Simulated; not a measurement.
# CaAl2Si2Cl, PBE: a self-consistent calculation at fixed positions

Program: an electronic-structure code (development build), plane waves with its own PAW datasets. The cell is a crystal's, with a point defect. It was generated, and needn't be a real material.

## Input

Lengths are in Å, energies in eV and positions fractional. Keys for the starting density, mixing and convergence are left out.

```yaml
crystal:
  lattice:
    - [2.240125, 4.07226, 0.003849]
    - [-2.194321, 4.045815, 0.002335]
    - [0.002618, 0.006177, 8.124827]
  atoms:
    - { symbol: Ca, position: [0.016876, 0.994483, 0.00529] }
    - { symbol: Al, position: [0.351079, 0.299304, 0.627874] }
    - { symbol: Al, position: [0.662279, 0.653022, 0.368311] }
    - { symbol: Si, position: [0.336095, 0.341745, 0.267868] }
    - { symbol: Si, position: [0.665522, 0.654222, 0.733958] }
    - { symbol: Cl, position: [0.023659, 0.041485, 0.427149] }
kpoints:
  mp_grid: { grid: [5, 5, 3], shift: [0.5, 0.5, 0.0] }
magnetization:
  spin_polarized: false
scf:
  occupations: { method: methfessel_paxton, width: 0.0636 }
  lower_state_search: "off"
hamiltonian:
  pseudopotentials: { kind: paw }
  xc: pbe
basis:
  ecutwfc: 420
```

## Result

- Free energy: -5242.4223 eV per cell, -873.7370 eV per atom (its zero depends on the PAW datasets)
- Energy extrapolated to zero smearing: -5242.4219 eV per cell
- Valence electrons: 31
- k-points at the start of the run: 38
- Spin: not polarised

Electrons near each atom are the smooth valence density's integral over a sphere (radii in Å: Ca 1.40, Al 1.40, Si 1.40, Cl 1.28). The spheres may overlap, only waves up to 11 Å⁻¹ are summed, and the values aren't ionic charges.

| Atom | Electrons |
|---|---|
| Ca 1 | 8.26 |
| Al 2 | 1.76 |
| Al 3 | 1.92 |
| Si 4 | 3.06 |
| Si 5 | 3.03 |
| Cl 6 | 6.29 |

Long-wave Fourier components of the smooth valence density, as its integral over the cell times exp(-iG·r), in electrons:

| h k l | d, Å | Re | Im |
|---|---|---|---|
| 0 0 1 | 8.125 | -0.80 | -3.11 |
| 0 0 2 | 4.062 | 5.57 | 3.35 |
| 1 1 0 | 4.059 | 8.28 | -2.54 |
| 1 0 0 | 3.911 | 8.02 | -1.30 |
| 0 1 0 | 3.873 | 8.01 | -1.07 |
| 1 1 1 | 3.633 | 4.60 | -1.00 |
| 1 1 -1 | 3.629 | 2.36 | 3.15 |
| 1 0 1 | 3.526 | 1.20 | -2.15 |
| 1 0 -1 | 3.522 | 5.21 | 1.95 |
| 0 1 1 | 3.496 | 1.18 | -0.55 |
| 0 1 -1 | 3.496 | 5.18 | 3.11 |
| 1 1 2 | 2.873 | 9.21 | 1.00 |
| 1 1 -2 | 2.869 | 6.69 | -3.24 |
| 1 0 2 | 2.819 | 8.20 | 1.28 |

This state isn't known to be the ground state.
